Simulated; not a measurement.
# PtF3Cl3, PBE: a self-consistent calculation at fixed positions

Program: an electronic-structure code (development build), plane waves with its own PAW datasets. The system is an isolated atom, molecule or cluster in a periodic box.

## Input

Lengths are in Å, energies in eV and positions fractional. Keys for the starting density, mixing and convergence are left out.

```yaml
crystal:
  lattice:
    - [14.404834, 0.0, 0.0]
    - [0.0, 15.237212, 0.0]
    - [0.0, 0.0, 14.602469]
  atoms:
    - { symbol: Pt, position: [0.502132973, 0.501042989, 0.517807042] }
    - { symbol: F, position: [0.394413001, 0.476849409, 0.457344481] }
    - { symbol: F, position: [0.47031546, 0.434783013, 0.61092511] }
    - { symbol: F, position: [0.605586999, 0.526730629, 0.57476258] }
    - { symbol: Cl, position: [0.55139967, 0.592102807, 0.38907489] }
    - { symbol: Cl, position: [0.427577753, 0.627132972, 0.585570349] }
    - { symbol: Cl, position: [0.573998887, 0.372867028, 0.446189687] }
kpoints:
  mp_grid: { grid: [1, 1, 1], shift: [0.0, 0.0, 0.0] }
magnetization:
  spin_polarized: false
scf:
  occupations: { method: fermi_dirac }
  lower_state_search: "off"
hamiltonian:
  pseudopotentials: { kind: paw }
  xc: pbe
basis:
  ecutwfc: 420
```

## Result

- Free energy: -18181.4638 eV per cell, -2597.3520 eV per atom (its zero depends on the PAW datasets)
- Energy extrapolated to zero smearing: -18181.2599 eV per cell
- Valence electrons: 60
- k-points at the start of the run: 1
- Spin: not polarised

Electrons near each atom are the smooth valence density's integral over a sphere (radii in Å: Pt 1.40, F 0.96, Cl 1.28). The spheres may overlap, only waves up to 11 Å⁻¹ are summed, and the values aren't ionic charges.

| Atom | Electrons |
|---|---|
| Pt 1 | 18.07 |
| F 2 | 6.71 |
| F 3 | 6.77 |
| F 4 | 6.78 |
| Cl 5 | 6.04 |
| Cl 6 | 6.04 |
| Cl 7 | 6.02 |

Long-wave Fourier components of the smooth valence density, as its integral over the cell times exp(-iG·r), in electrons:

| h k l | d, Å | Re | Im |
|---|---|---|---|
| 0 1 0 | 15.237 | -52.8 | 1.20 |
| 0 0 1 | 14.602 | -53.0 | 4.57 |
| 1 0 0 | 14.405 | -53.7 | 1.13 |
| 0 1 1 | 10.543 | 46.1 | -4.93 |
| 0 1 -1 | 10.543 | 47.5 | 4.05 |
| 1 1 0 | 10.468 | 48.5 | -1.78 |
| 1 -1 0 | 10.468 | 46.1 | 0.15 |
| 1 0 1 | 10.255 | 48.9 | -5.13 |
| 1 0 -1 | 10.255 | 45.9 | 3.49 |
| 1 1 1 | 8.508 | -43.4 | 5.64 |
| 1 1 -1 | 8.508 | -42.9 | -3.95 |
| 1 -1 1 | 8.508 | -41.5 | 3.83 |
| 1 -1 -1 | 8.508 | -40.1 | -3.48 |
| 0 2 0 | 7.619 | 35.8 | -1.28 |

This state isn't known to be the ground state.
